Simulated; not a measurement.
# Ru2Ca2N6, PBE0: a self-consistent calculation at fixed positions

Program: an electronic-structure code (development build), plane waves with its own PAW datasets. The cell is a known structure type with other elements put in, at an estimated volume. It was generated, and needn't be a real material.

## Input

Lengths are in Å, energies in eV and positions fractional. Keys for the starting density, mixing and convergence are left out.

```yaml
crystal:
  lattice:
    - [2.391767, -1.711073, -4.325747]
    - [0.0, 2.940793, -4.325747]
    - [3.327952, 1.711073, 4.325747]
  atoms:
    - { symbol: Ru, position: [0.1553, 0.1553, 0.4659] }
    - { symbol: Ru, position: [0.8447, 0.8447, 0.5341] }
    - { symbol: Ca, position: [0.367, 0.367, 0.101] }
    - { symbol: Ca, position: [0.633, 0.633, 0.899] }
    - { symbol: "N", position: [0.553, 0.96, 0.713] }
    - { symbol: "N", position: [0.2, 0.553, 0.713] }
    - { symbol: "N", position: [0.96, 0.2, 0.713] }
    - { symbol: "N", position: [0.447, 0.04, 0.287] }
    - { symbol: "N", position: [0.8, 0.447, 0.287] }
    - { symbol: "N", position: [0.04, 0.8, 0.287] }
kpoints:
  mp_grid: { grid: [3, 3, 2], shift: [0, 0, 0] }
magnetization:
  spin_polarized: false
scf:
  occupations: { method: fermi_dirac, width: 0.0208 }
hamiltonian:
  pseudopotentials: { kind: paw }
  xc: pbe0
basis:
  ecutwfc: 420
```

## Result

The hybrid ran on the mesh above. Its free energy and density were then corrected to a 4×4×4 mesh, by adding the change that a PBE run showed between the two meshes.

- Free energy: -17692.5177 eV per cell, -1769.2518 eV per atom (its zero depends on the PAW datasets)
- Valence electrons: 82
- k-points at the start of the run: 10
- Spin: not polarised

Electrons near each atom are the smooth valence density's integral over a sphere (radii in Å: Ru 1.40, Ca 1.40, N 1.02). The spheres may overlap, only waves up to 11 Å⁻¹ are summed, and the values aren't ionic charges.

| Atom | Electrons |
|---|---|
| Ru 1 | 16.30 |
| Ru 2 | 16.30 |
| Ca 3 | 8.91 |
| Ca 4 | 8.91 |
| N 5 | 4.97 |
| N 6 | 4.97 |
| N 7 | 4.97 |
| N 8 | 4.97 |
| N 9 | 4.97 |
| N 10 | 4.97 |

Long-wave Fourier components of the smooth valence density, as its integral over the cell times exp(-iG·r), in electrons:

| h k l | d, Å | Re | Im |
|---|---|---|---|
| 0 0 1 | 4.857 | -18.5 | 0.00 |
| 0 1 0 | 4.326 | 6.69 | 0.00 |
| 1 1 -1 | 4.326 | 6.69 | 0.00 |
| 1 0 0 | 4.326 | 6.69 | 0.00 |
| 0 1 -1 | 3.847 | -13.3 | 0.00 |
| 1 0 -1 | 3.847 | -13.3 | 0.00 |
| 1 1 0 | 3.847 | -13.3 | 0.00 |
| 0 1 1 | 2.839 | -21.7 | 0.00 |
| 1 0 1 | 2.839 | -21.7 | 0.00 |
| 1 1 -2 | 2.839 | -21.7 | 0.00 |
| 1 2 -1 | 2.615 | 18.0 | 0.00 |
| 1 -1 0 | 2.615 | 18.1 | 0.00 |
| 2 1 -1 | 2.615 | 18.0 | 0.00 |
| 0 1 -2 | 2.451 | 6.64 | 0.00 |

This state isn't known to be the ground state.
